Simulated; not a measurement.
# InP, PBE: a self-consistent calculation at fixed positions

Program: an electronic-structure code (development build), plane waves with its own PAW datasets. The cell is a known structure type with other elements put in, then strained and with its atoms displaced. It was generated, and needn't be a real material.

## Input

Lengths are in Å, energies in eV and positions fractional. Keys for the starting density, mixing and convergence are left out.

```yaml
crystal:
  lattice:
    - [0.028863, 2.813064, 2.872344]
    - [2.896672, -0.055385, 2.956592]
    - [2.806936, 2.807576, 0.034351]
  atoms:
    - { symbol: In, position: [0.978457, 0.982062, 0.045178] }
    - { symbol: P, position: [0.224357, 0.302964, 0.264331] }
kpoints:
  mp_grid: { grid: [6, 5, 6], shift: [0.0, 0.5, 0.0] }
magnetization:
  spin_polarized: false
scf:
  occupations: { method: fermi_dirac }
  lower_state_search: "off"
hamiltonian:
  pseudopotentials: { kind: paw }
  xc: pbe
basis:
  ecutwfc: 420
```

## Result

- Free energy: -6353.5737 eV per cell, -3176.7869 eV per atom (its zero depends on the PAW datasets)
- Energy extrapolated to zero smearing: -6353.5737 eV per cell
- Valence electrons: 18
- k-points at the start of the run: 92
- Spin: not polarised

Electrons near each atom are the smooth valence density's integral over a sphere (radii in Å: In 1.40, P 1.39). The spheres may overlap, only waves up to 11 Å⁻¹ are summed, and the values aren't ionic charges.

| Atom | Electrons |
|---|---|
| In 1 | 11.71 |
| P 2 | 4.76 |

Long-wave Fourier components of the smooth valence density, as its integral over the cell times exp(-iG·r), in electrons:

| h k l | d, Å | Re | Im |
|---|---|---|---|
| 0 1 0 | 3.387 | 7.49 | -1.32 |
| 1 1 1 | 3.300 | 8.72 | 1.85 |
| 1 0 0 | 3.258 | 8.35 | -1.06 |
| 0 0 1 | 3.248 | 7.53 | -4.40 |
| 1 1 0 | 2.895 | 5.44 | 2.08 |
| 1 0 1 | 2.837 | 5.52 | -1.17 |
| 0 1 1 | 2.835 | 5.63 | -0.57 |
| 1 2 1 | 2.068 | 5.30 | 0.19 |
| 0 1 -1 | 2.043 | 4.85 | 1.83 |
| 1 -1 0 | 2.027 | 5.11 | 0.24 |
| 2 1 1 | 2.010 | 5.09 | 0.45 |
| 1 0 -1 | 1.985 | 4.56 | 1.99 |
| 1 1 2 | 1.985 | 4.74 | -1.58 |
| 1 2 0 | 1.771 | 3.64 | 1.40 |

This state isn't known to be the ground state.
